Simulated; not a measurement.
# Mn3O8Co2, a composed functional: a self-consistent calculation at fixed positions

Program: an electronic-structure code (development build), plane waves with its own PAW datasets. The cell is a known structure type with other elements put in, at an estimated volume. It was generated, and needn't be a real material.

## Input

Lengths are in Å, energies in eV and positions fractional. Keys for the starting density, mixing and convergence are left out.

```yaml
crystal:
  lattice:
    - [0.0, 5.52654966, 0.0]
    - [5.14117523, -2.76327483, 0.0]
    - [1.56733077, 0.0, -4.42354171]
  atoms:
    - { symbol: Mn, position: [0.261, 0.0, 0.0] }
    - { symbol: Mn, position: [0.739, 0.0, 0.0] }
    - { symbol: O, position: [0.082, 0.164, 0.101] }
    - { symbol: O, position: [0.918, 0.836, 0.899] }
    - { symbol: Mn, position: [0.0, 0.0, 0.5] }
    - { symbol: O, position: [0.324, 0.182, 0.61] }
    - { symbol: O, position: [0.142, 0.818, 0.39] }
    - { symbol: O, position: [0.676, 0.818, 0.39] }
    - { symbol: O, position: [0.858, 0.182, 0.61] }
    - { symbol: Co, position: [0.7202, 0.4404, 0.343] }
    - { symbol: Co, position: [0.2798, 0.5596, 0.657] }
    - { symbol: O, position: [0.601, 0.202, 0.066] }
    - { symbol: O, position: [0.399, 0.798, 0.934] }
kpoints:
  mp_grid: { grid: [4, 4, 4], shift: [0.0, 0.0, 0.5] }
magnetization:
  spin_polarized: false
scf:
  occupations: { method: gaussian, width: 0.0972 }
  lower_state_search: "off"
hamiltonian:
  pseudopotentials: { kind: paw }
  xc: { exchange: { pbe: 0.59, slater: 0.41 }, correlation: pbe }
basis:
  ecutwfc: 420
```

## Result

- Free energy: -26234.1039 eV per cell, -2018.0080 eV per atom (its zero depends on the PAW datasets)
- Energy extrapolated to zero smearing: -26234.0619 eV per cell
- Valence electrons: 127
- k-points at the start of the run: 20
- Spin: not polarised

Electrons near each atom are the smooth valence density's integral over a sphere (radii in Å: Mn 1.40, O 0.95, Co 1.39). The spheres may overlap, only waves up to 11 Å⁻¹ are summed, and the values aren't ionic charges.

| Atom | Electrons |
|---|---|
| Mn 1 | 17.65 |
| Mn 2 | 17.65 |
| O 3 | 5.86 |
| O 4 | 5.86 |
| Mn 5 | 17.82 |
| O 6 | 5.76 |
| O 7 | 5.76 |
| O 8 | 5.76 |
| O 9 | 5.76 |
| Co 10 | 16.24 |
| Co 11 | 16.24 |
| O 12 | 5.73 |
| O 13 | 5.73 |

Long-wave Fourier components of the smooth valence density, as its integral over the cell times exp(-iG·r), in electrons:

| h k l | d, Å | Re | Im |
|---|---|---|---|
| 0 1 0 | 4.846 | 27.9 | 0.00 |
| 1 0 0 | 4.801 | 7.92 | 0.00 |
| 1 -1 0 | 4.801 | 7.92 | 0.00 |
| 0 0 1 | 4.423 | -1.79 | 0.00 |
| 0 1 1 | 3.999 | 20.8 | 0.00 |
| 1 0 1 | 3.560 | 10.5 | 0.00 |
| 1 -1 -1 | 3.560 | 10.5 | 0.00 |
| 1 0 -1 | 3.014 | -31.3 | 0.00 |
| 1 -1 1 | 3.014 | -31.3 | 0.00 |
| 0 1 -1 | 2.830 | 27.9 | 0.00 |
| 1 1 0 | 2.789 | 24.0 | 0.00 |
| 1 -2 0 | 2.789 | 24.0 | 0.00 |
| 2 -1 0 | 2.763 | 14.9 | 0.00 |
| 1 1 1 | 2.743 | -32.7 | 0.00 |

This state isn't known to be the ground state.
